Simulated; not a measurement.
# Tl3Tm, a composed functional: a self-consistent calculation at fixed positions

Program: an electronic-structure code (development build), plane waves with its own PAW datasets. The cell is a known structure type with other elements put in, at an estimated volume. It was generated, and needn't be a real material.

## Input

Lengths are in Å, energies in eV and positions fractional. Keys for the starting density, mixing and convergence are left out.

```yaml
crystal:
  lattice:
    - [4.61852728, 0.0, 0.0]
    - [0.0, 4.61852728, 0.0]
    - [0.0, 0.0, 4.61852728]
  atoms:
    - { symbol: Tl, position: [0.0, 0.5, 0.5] }
    - { symbol: Tl, position: [0.5, 0.0, 0.5] }
    - { symbol: Tl, position: [0.5, 0.5, 0.0] }
    - { symbol: Tm, position: [0.0, 0.0, 0.0], spin: 2.0 }
kpoints:
  mp_grid: { grid: [4, 4, 4], shift: [0, 0, 0] }
magnetization:
  spin_polarized: true
scf:
  occupations: { method: fermi_dirac }
hamiltonian:
  pseudopotentials: { kind: paw }
  xc:
    exchange: pbe
    correlation: pbe
    exx: { coeff: 0.412, omega: 0.319 }
basis:
  ecutwfc: 420
```

## Result

- Free energy: -47261.7195 eV per cell, -11815.4299 eV per atom (its zero depends on the PAW datasets)
- Energy extrapolated to zero smearing: -47261.6948 eV per cell
- Valence electrons: 62
- k-points at the start of the run: 10
- Spin: collinear
- Total spin moment of the cell: about 2.0 μB

Electrons near each atom are the smooth valence density's integral over a sphere (radii in Å: Tl 1.40, Tm 1.40). The spheres may overlap, only waves up to 11 Å⁻¹ are summed, and the values aren't ionic charges. The spin moments are the program's own, from other spheres that don't overlap.

| Atom | Electrons | Spin moment, μB |
|---|---|---|
| Tl 1 | 11.38 | -0.01 |
| Tl 2 | 11.38 | -0.01 |
| Tl 3 | 11.38 | -0.01 |
| Tm 4 | 20.59 | 2.03 |

Long-wave Fourier components of the smooth valence density, as its integral over the cell times exp(-iG·r), in electrons:

| h k l | d, Å | Re | Im |
|---|---|---|---|
| 0 0 1 | 4.619 | 9.15 | 0.00 |
| 0 1 0 | 4.619 | 9.15 | 0.00 |
| 1 0 0 | 4.619 | 9.16 | 0.00 |
| 0 1 1 | 3.266 | 8.60 | 0.00 |
| 0 1 -1 | 3.266 | 8.61 | 0.00 |
| 1 0 1 | 3.266 | 8.61 | 0.00 |
| 1 0 -1 | 3.266 | 8.61 | 0.00 |
| 1 1 0 | 3.266 | 8.61 | 0.00 |
| 1 -1 0 | 3.266 | 8.61 | 0.00 |
| 1 1 1 | 2.667 | 32.4 | 0.00 |
| 1 1 -1 | 2.667 | 32.4 | 0.00 |
| 1 -1 1 | 2.667 | 32.4 | 0.00 |
| 1 -1 -1 | 2.667 | 32.4 | 0.00 |
| 0 0 2 | 2.309 | 27.6 | 0.00 |

This state isn't known to be the ground state. An open f shell has many self-consistent states, and a run often ends in a higher one.
